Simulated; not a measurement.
# Au4K2S4, PBE: a self-consistent calculation at fixed positions

Program: an electronic-structure code (development build), plane waves with its own PAW datasets. The cell is a known structure type with other elements put in, then strained and with its atoms displaced. It was generated, and needn't be a real material.

## Input

Lengths are in Å, energies in eV and positions fractional. Keys for the starting density, mixing and convergence are left out.

```yaml
crystal:
  lattice:
    - [4.176784, -0.003512, 0.03398]
    - [-0.006959, 8.230369, 0.009442]
    - [-1.950311, 0.009103, 6.427353]
  atoms:
    - { symbol: Au, position: [0.609547, 0.13661, 0.411921] }
    - { symbol: Au, position: [0.37329, 0.659603, 0.113125] }
    - { symbol: Au, position: [0.366957, 0.849414, 0.608785] }
    - { symbol: Au, position: [0.589015, 0.34101, 0.906313] }
    - { symbol: K, position: [0.026814, 0.993117, 0.993808] }
    - { symbol: K, position: [0.005373, 0.495998, 0.499716] }
    - { symbol: S, position: [0.210418, 0.364226, 0.233692] }
    - { symbol: S, position: [0.822958, 0.871347, 0.270017] }
    - { symbol: S, position: [0.799506, 0.620525, 0.760901] }
    - { symbol: S, position: [0.205703, 0.132673, 0.741482] }
kpoints:
  mp_grid: { grid: [5, 3, 3], shift: [0.0, 0.5, 0.0] }
magnetization:
  spin_polarized: false
scf:
  occupations: { method: gaussian, width: 0.0187 }
  lower_state_search: "off"
hamiltonian:
  pseudopotentials: { kind: paw }
  xc: pbe
basis:
  ecutwfc: 420
```

## Result

- Free energy: -59278.3637 eV per cell, -5927.8364 eV per atom (its zero depends on the PAW datasets)
- Energy extrapolated to zero smearing: -59278.3620 eV per cell
- Valence electrons: 118
- k-points at the start of the run: 23
- Spin: not polarised

Electrons near each atom are the smooth valence density's integral over a sphere (radii in Å: Au 1.40, K 1.40, S 1.32). The spheres may overlap, only waves up to 11 Å⁻¹ are summed, and the values aren't ionic charges.

| Atom | Electrons |
|---|---|
| Au 1 | 17.66 |
| Au 2 | 17.65 |
| Au 3 | 17.66 |
| Au 4 | 17.69 |
| K 5 | 8.18 |
| K 6 | 8.14 |
| S 7 | 5.18 |
| S 8 | 5.20 |
| S 9 | 5.18 |
| S 10 | 5.30 |

Long-wave Fourier components of the smooth valence density, as its integral over the cell times exp(-iG·r), in electrons:

| h k l | d, Å | Re | Im |
|---|---|---|---|
| 0 1 0 | 8.230 | 2.69 | 0.71 |
| 0 0 1 | 6.443 | -0.67 | 0.47 |
| 0 1 1 | 5.079 | -14.8 | 0.50 |
| 0 1 -1 | 5.068 | -18.3 | -1.69 |
| 0 2 0 | 4.115 | -7.02 | 0.29 |
| 1 0 0 | 4.007 | -25.5 | -5.74 |
| 1 0 -1 | 3.938 | -1.36 | -1.51 |
| 1 -1 0 | 3.604 | -20.0 | -2.76 |
| 1 1 0 | 3.601 | 18.8 | 2.77 |
| 1 -1 -1 | 3.555 | 8.53 | -2.19 |
| 1 1 -1 | 3.549 | 10.0 | 0.69 |
| 0 2 1 | 3.472 | -20.2 | 2.00 |
| 0 2 -1 | 3.465 | 12.4 | 2.74 |
| 0 0 2 | 3.221 | 13.9 | -1.20 |

This state isn't known to be the ground state.
